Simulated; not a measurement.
# Pb2I6, a composed functional: a self-consistent calculation at fixed positions

Program: an electronic-structure code (development build), plane waves with its own PAW datasets. The cell is a known structure type with other elements put in, at an estimated volume. It was generated, and needn't be a real material.

## Input

Lengths are in Å, energies in eV and positions fractional. Keys for the starting density, mixing and convergence are left out.

```yaml
crystal:
  lattice:
    - [3.752512, 6.499542, 0.0]
    - [-3.752512, 6.499542, 0.0]
    - [0.0, -4.333028, 6.989977]
  atoms:
    - { symbol: Pb, position: [0.182, 0.182, 0.546] }
    - { symbol: Pb, position: [0.818, 0.818, 0.454] }
    - { symbol: I, position: [0.422, 0.0785, 0.2415] }
    - { symbol: I, position: [0.741, 0.422, 0.2415] }
    - { symbol: I, position: [0.0785, 0.741, 0.2415] }
    - { symbol: I, position: [0.578, 0.9215, 0.7585] }
    - { symbol: I, position: [0.259, 0.578, 0.7585] }
    - { symbol: I, position: [0.9215, 0.259, 0.7585] }
kpoints:
  mp_grid: { grid: [3, 3, 3], shift: [0.0, 0.0, 0.5] }
magnetization:
  spin_polarized: false
scf:
  occupations: { method: fermi_dirac, width: 0.0374 }
  lower_state_search: "off"
hamiltonian:
  pseudopotentials: { kind: paw }
  xc: { exchange: r2scan, correlation: pbe }
basis:
  ecutwfc: 500
```

## Result

- Free energy: -69006.8094 eV per cell, -8625.8512 eV per atom (its zero depends on the PAW datasets)
- Energy extrapolated to zero smearing: -69006.7904 eV per cell
- Valence electrons: 130
- k-points at the start of the run: 6
- Spin: not polarised

Electrons near each atom are the smooth valence density's integral over a sphere (radii in Å: Pb 1.40, I 1.40). The spheres may overlap, only waves up to 11 Å⁻¹ are summed, and the values aren't ionic charges.

| Atom | Electrons |
|---|---|
| Pb 1 | 11.88 |
| Pb 2 | 11.88 |
| I 3 | 15.07 |
| I 4 | 15.07 |
| I 5 | 15.07 |
| I 6 | 15.07 |
| I 7 | 15.07 |
| I 8 | 15.07 |

Long-wave Fourier components of the smooth valence density, as its integral over the cell times exp(-iG·r), in electrons:

| h k l | d, Å | Re | Im |
|---|---|---|---|
| 0 0 1 | 6.990 | -18.2 | 0.00 |
| 0 1 0 | 6.208 | 7.87 | 0.00 |
| 1 0 0 | 6.208 | 7.87 | 0.00 |
| 1 1 -1 | 6.208 | 7.87 | 0.00 |
| 0 1 -1 | 5.524 | -16.2 | 0.00 |
| 1 0 -1 | 5.524 | -16.2 | 0.00 |
| 1 1 0 | 5.524 | -16.2 | 0.00 |
| 0 1 1 | 4.080 | -1.23 | 0.00 |
| 1 0 1 | 4.080 | -1.23 | 0.00 |
| 1 1 -2 | 4.080 | -1.23 | 0.00 |
| 1 -1 0 | 3.752 | -17.7 | 0.00 |
| 1 2 -1 | 3.752 | -17.7 | 0.00 |
| 2 1 -1 | 3.752 | -17.7 | 0.00 |
| 0 1 -2 | 3.524 | 15.5 | 0.00 |

This state isn't known to be the ground state.
